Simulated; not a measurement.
# Sr2SbMnO6, PBE +U: a self-consistent calculation at fixed positions

Program: an electronic-structure code (development build), plane waves with its own PAW datasets. The cell is strained, with displaced atoms. It was generated, and needn't be a real material.

## Input

Lengths are in Å, energies in eV and positions fractional. Keys for the starting density, mixing and convergence are left out.

```yaml
crystal:
  lattice:
    - [0.04411, 5.612085, -0.048468]
    - [5.668922, 0.04411, 0.088306]
    - [2.792284, 2.863352, -4.058078]
  atoms:
    - { symbol: Sr, position: [0.23782, 0.739008, 0.50043] }
    - { symbol: Sr, position: [0.750627, 0.241851, 0.49688] }
    - { symbol: Sb, position: [0.001844, 0.013153, 0.987121] }
    - { symbol: Mn, position: [0.494119, 0.476438, 0.025478] }
    - { symbol: O, position: [0.775745, 0.7712, 0.465344] }
    - { symbol: O, position: [0.232972, 0.243633, 0.528904] }
    - { symbol: O, position: [0.285748, 0.267784, 0.928377] }
    - { symbol: O, position: [0.281053, 0.797067, 0.940666] }
    - { symbol: O, position: [0.787953, 0.783028, 0.968615] }
    - { symbol: O, position: [0.804959, 0.281535, 0.928081] }
kpoints:
  mp_grid: { grid: [4, 4, 5], shift: [0.5, 0.5, 0.5] }
magnetization:
  spin_polarized: true
scf:
  occupations: { method: fermi_dirac }
hamiltonian:
  pseudopotentials: { kind: paw }
  xc: pbe
  hubbard:
    projectors: all-electron-ortho-atomic
    sites: [{ species: Mn, l: d, u_eff: 4.51 }]
basis:
  ecutwfc: 420
```

## Result

- Free energy: -20879.3648 eV per cell, -2087.9365 eV per atom (its zero depends on the PAW datasets)
- Energy extrapolated to zero smearing: -20879.3314 eV per cell
- Valence electrons: 86
- k-points at the start of the run: 40
- Spin: collinear
- Total spin moment of the cell: about 4.0 μB

Electrons near each atom are the smooth valence density's integral over a sphere (radii in Å: Sr 1.40, Sb 1.40, Mn 1.40, O 0.95). The spheres may overlap, only waves up to 11 Å⁻¹ are summed, and the values aren't ionic charges. The spin moments are the program's own, from other spheres that don't overlap.

| Atom | Electrons | Spin moment, μB |
|---|---|---|
| Sr 1 | 8.03 | 0.00 |
| Sr 2 | 8.03 | 0.00 |
| Sb 3 | 14.71 | 0.00 |
| Mn 4 | 14.25 | 3.79 |
| O 5 | 5.70 | -0.03 |
| O 6 | 5.80 | -0.07 |
| O 7 | 5.73 | -0.07 |
| O 8 | 5.71 | -0.10 |
| O 9 | 5.78 | -0.03 |
| O 10 | 5.80 | -0.06 |

Eigenvalues of the Hubbard occupation matrices (spin up; spin down):

- Mn 4 3d: 0.79 0.93 0.99 1.00 1.00; 0.05 0.05 0.05 0.11 0.13

Long-wave Fourier components of the smooth valence density, as the integral over the cell of the density times exp(-iG·r), in electrons:

| h k l | d, Å | Re | Im |
|---|---|---|---|
| 0 1 0 | 4.723 | 0.98 | -2.96 |
| 1 0 1 | 4.660 | 1.22 | 2.42 |
| 0 1 1 | 4.585 | 2.99 | 0.57 |
| 1 0 0 | 4.584 | 1.85 | -0.83 |
| 0 0 1 | 4.076 | 19.0 | 6.24 |
| 1 1 1 | 4.019 | 20.6 | -2.13 |
| 1 -1 0 | 3.955 | 20.3 | -0.57 |
| 1 -1 1 | 2.889 | 18.4 | -3.09 |
| 1 1 0 | 2.876 | 17.8 | 1.61 |
| 1 1 2 | 2.848 | 18.4 | 1.03 |
| 0 2 1 | 2.833 | 18.2 | 1.79 |
| 2 0 1 | 2.805 | 18.1 | 2.32 |
| 1 -1 -1 | 2.791 | 18.2 | 0.49 |
| 0 1 -1 | 2.481 | -3.83 | -3.59 |

This state isn't known to be the ground state.
